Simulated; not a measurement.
# VRh2Sn, a composed functional: a self-consistent calculation at fixed positions

Program: an electronic-structure code (development build), plane waves with its own PAW datasets. The cell matches entry 1522973 of the Crystallography Open Database, at 1.020 times its volume per atom.

## Input

Lengths are in Å, energies in eV and positions fractional. Keys for the starting density, mixing and convergence are left out.

```yaml
crystal:
  lattice:
    - [0.0, 3.116838, 3.116838]
    - [3.116838, 0.0, 3.116838]
    - [3.116838, 3.116838, 0.0]
  atoms:
    - { symbol: V, position: [0.5, 0.5, 0.5] }
    - { symbol: Rh, position: [0.25, 0.25, 0.25] }
    - { symbol: Rh, position: [0.75, 0.75, 0.75] }
    - { symbol: Sn, position: [0.0, 0.0, 0.0] }
kpoints:
  mp_grid: { grid: [3, 3, 3], shift: [0, 0, 0] }
magnetization:
  spin_polarized: false
scf:
  occupations: { method: fermi_dirac }
hamiltonian:
  pseudopotentials: { kind: paw }
  xc: { preset: r2scan0, exx: 0.202 }
basis:
  ecutwfc: 500
```

## Result

The hybrid ran on the mesh above. Its free energy and density were then corrected to a 5×5×5 mesh, by adding the change that an r2SCAN run showed between the two meshes.

- Free energy: -21783.1553 eV per cell, -5445.7888 eV per atom (its zero depends on the PAW datasets)
- Valence electrons: 61
- k-points at the start of the run: 4
- Spin: not polarised

Electrons near each atom are the smooth valence density's integral over a sphere (radii in Å: V 1.40, Rh 1.40, Sn 1.40). The spheres may overlap, only waves up to 11 Å⁻¹ are summed, and the values aren't ionic charges.

| Atom | Electrons |
|---|---|
| V 1 | 12.09 |
| Rh 2 | 16.53 |
| Rh 3 | 16.53 |
| Sn 4 | 12.54 |

Long-wave Fourier components of the smooth valence density, as the integral over the cell of the density times exp(-iG·r), in electrons:

| h k l | d, Å | Re | Im |
|---|---|---|---|
| 0 1 0 | 3.599 | 0.06 | 0.00 |
| 1 0 0 | 3.599 | 0.06 | 0.00 |
| 0 0 1 | 3.599 | 0.06 | 0.00 |
| 1 1 1 | 3.599 | 0.06 | 0.00 |
| 0 1 1 | 3.117 | -5.38 | 0.00 |
| 1 0 1 | 3.117 | -5.38 | 0.00 |
| 1 1 0 | 3.117 | -5.38 | 0.00 |
| 1 -1 0 | 2.204 | 27.6 | 0.00 |
| 0 1 -1 | 2.204 | 27.6 | 0.00 |
| 1 0 -1 | 2.204 | 27.6 | 0.00 |
| 1 1 2 | 2.204 | 27.6 | 0.00 |
| 1 2 1 | 2.204 | 27.6 | 0.00 |
| 2 1 1 | 2.204 | 27.6 | 0.00 |
| 1 -1 1 | 1.879 | -0.40 | 0.00 |

This state isn't known to be the ground state.
